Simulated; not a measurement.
# InGd4Pt2, r2SCAN: a self-consistent calculation at fixed positions

Program: an electronic-structure code (development build), plane waves with its own PAW datasets. The system is an isolated atom, molecule or cluster in a periodic box.

## Input

Lengths are in Å, energies in eV and positions fractional. Keys for the starting density, mixing and convergence are left out.

```yaml
crystal:
  lattice:
    - [15.059576, 0.0, 0.0]
    - [0.0, 14.626545, 0.0]
    - [0.0, 0.0, 14.514318]
  atoms:
    - { symbol: In, position: [0.459955816, 0.47835045, 0.563329488] }
    - { symbol: Gd, position: [0.331955967, 0.617595147, 0.482542559] }
    - { symbol: Pt, position: [0.51465985, 0.628226355, 0.465000633] }
    - { symbol: Gd, position: [0.489301202, 0.473740214, 0.344426533] }
    - { symbol: Pt, position: [0.401942931, 0.341783803, 0.466356676] }
    - { symbol: Gd, position: [0.50596284, 0.658216197, 0.655573467] }
    - { symbol: Gd, position: [0.668044033, 0.518457204, 0.516736042] }
kpoints:
  mp_grid: { grid: [1, 1, 1], shift: [0.0, 0.0, 0.0] }
magnetization:
  spin_polarized: false
scf:
  occupations: { method: gaussian, width: 0.0198 }
  lower_state_search: standard
hamiltonian:
  pseudopotentials: { kind: paw }
  xc: r2scan
total_charge: 1
basis:
  ecutwfc: 500
```

## Result

- Free energy: -68030.2593 eV per cell, -9718.6085 eV per atom (its zero depends on the PAW datasets)
- Energy extrapolated to zero smearing: -68030.2593 eV per cell
- Valence electrons: 120
- k-points at the start of the run: 1
- Spin: not polarised

Electrons near each atom are the smooth valence density's integral over a sphere (radii in Å: In 1.40, Gd 1.40, Pt 1.40). The spheres may overlap, only waves up to 11 Å⁻¹ are summed, and the values aren't ionic charges.

| Atom | Electrons |
|---|---|
| In 1 | 11.61 |
| Gd 2 | 15.87 |
| Pt 3 | 17.07 |
| Gd 4 | 15.86 |
| Pt 5 | 16.83 |
| Gd 6 | 15.84 |
| Gd 7 | 15.82 |

Long-wave Fourier components of the smooth valence density, as its integral over the cell times exp(-iG·r), in electrons:

| h k l | d, Å | Re | Im |
|---|---|---|---|
| 1 0 0 | 15.060 | -96.1 | -12.3 |
| 0 1 0 | 14.627 | -90.6 | 21.4 |
| 0 0 1 | 14.514 | -100 | -2.63 |
| 1 1 0 | 10.492 | 68.9 | -12.4 |
| 1 -1 0 | 10.492 | 74.5 | 21.5 |
| 1 0 1 | 10.451 | 72.4 | 13.4 |
| 1 0 -1 | 10.451 | 82.5 | 9.28 |
| 0 1 1 | 10.303 | 63.1 | -10.6 |
| 0 1 -1 | 10.303 | 88.0 | -21.4 |
| 1 1 1 | 8.503 | -39.9 | 3.08 |
| 1 1 -1 | 8.503 | -71.1 | 12.8 |
| 1 -1 1 | 8.503 | -68.4 | -21.2 |
| 1 -1 -1 | 8.503 | -51.3 | -9.97 |
| 2 0 0 | 7.530 | 47.9 | 19.3 |

This state isn't known to be the ground state.
